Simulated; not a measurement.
# AgCrSe2, HSE06: a self-consistent calculation at fixed positions

Program: an electronic-structure code (development build), plane waves with its own PAW datasets. The cell matches entry 9012116 of the Crystallography Open Database, at 1.011 times its volume per atom.

## Input

Lengths are in Å, energies in eV and positions fractional. Keys for the starting density, mixing and convergence are left out.

```yaml
crystal:
  lattice:
    - [1.851369, 3.206665, 0.0]
    - [-1.851369, 3.206665, 0.0]
    - [-1.851369, 1.068885, 7.032574]
  atoms:
    - { symbol: Ag, position: [0.1518, 0.6964, 0.4554] }
    - { symbol: Cr, position: [0.0, 0.0, 0.0], spin: 3.0 }
    - { symbol: Se, position: [0.2694, 0.4612, 0.8082] }
    - { symbol: Se, position: [0.7335, 0.533, 0.2005] }
kpoints:
  mp_grid: { grid: [6, 6, 3], shift: [0, 0, 0] }
magnetization:
  spin_polarized: true
scf:
  occupations: { method: fermi_dirac }
hamiltonian:
  pseudopotentials: { kind: paw }
  xc: hse06
basis:
  ecutwfc: 420
```

## Result

- Free energy: -21913.9617 eV per cell, -5478.4904 eV per atom (its zero depends on the PAW datasets)
- Energy extrapolated to zero smearing: -21913.9615 eV per cell
- Valence electrons: 65
- k-points at the start of the run: 34
- Spin: collinear
- Total spin moment of the cell: about 3.0 μB

Electrons near each atom are the smooth valence density's integral over a sphere (radii in Å: Ag 1.40, Cr 1.40, Se 1.40). The spheres may overlap, only waves up to 11 Å⁻¹ are summed, and the values aren't ionic charges. The spin moments are the program's own, from other spheres that don't overlap.

| Atom | Electrons | Spin moment, μB |
|---|---|---|
| Ag 1 | 17.99 | -0.01 |
| Cr 2 | 13.23 | 3.01 |
| Se 3 | 15.21 | -0.13 |
| Se 4 | 15.19 | -0.09 |

Long-wave Fourier components of the smooth valence density, as its integral over the cell times exp(-iG·r), in electrons:

| h k l | d, Å | Re | Im |
|---|---|---|---|
| 0 0 1 | 7.033 | 5.81 | -5.07 |
| 0 0 2 | 3.516 | 3.44 | 8.45 |
| 1 0 0 | 3.170 | 14.7 | -10.7 |
| 0 1 1 | 3.170 | 14.7 | -10.7 |
| 1 1 0 | 3.170 | 14.7 | 10.7 |
| 1 0 -1 | 3.068 | -16.4 | 11.7 |
| 0 1 0 | 3.068 | -16.4 | 11.7 |
| 1 1 1 | 3.068 | -16.4 | -11.7 |
| 1 0 1 | 2.740 | 17.9 | 6.71 |
| 0 1 2 | 2.740 | 17.9 | 6.71 |
| 1 1 -1 | 2.740 | 17.9 | -6.71 |
| 1 0 -2 | 2.553 | -1.44 | -11.6 |
| 0 1 -1 | 2.553 | -1.44 | -11.6 |
| 1 1 2 | 2.553 | -1.44 | 11.6 |

This state isn't known to be the ground state.
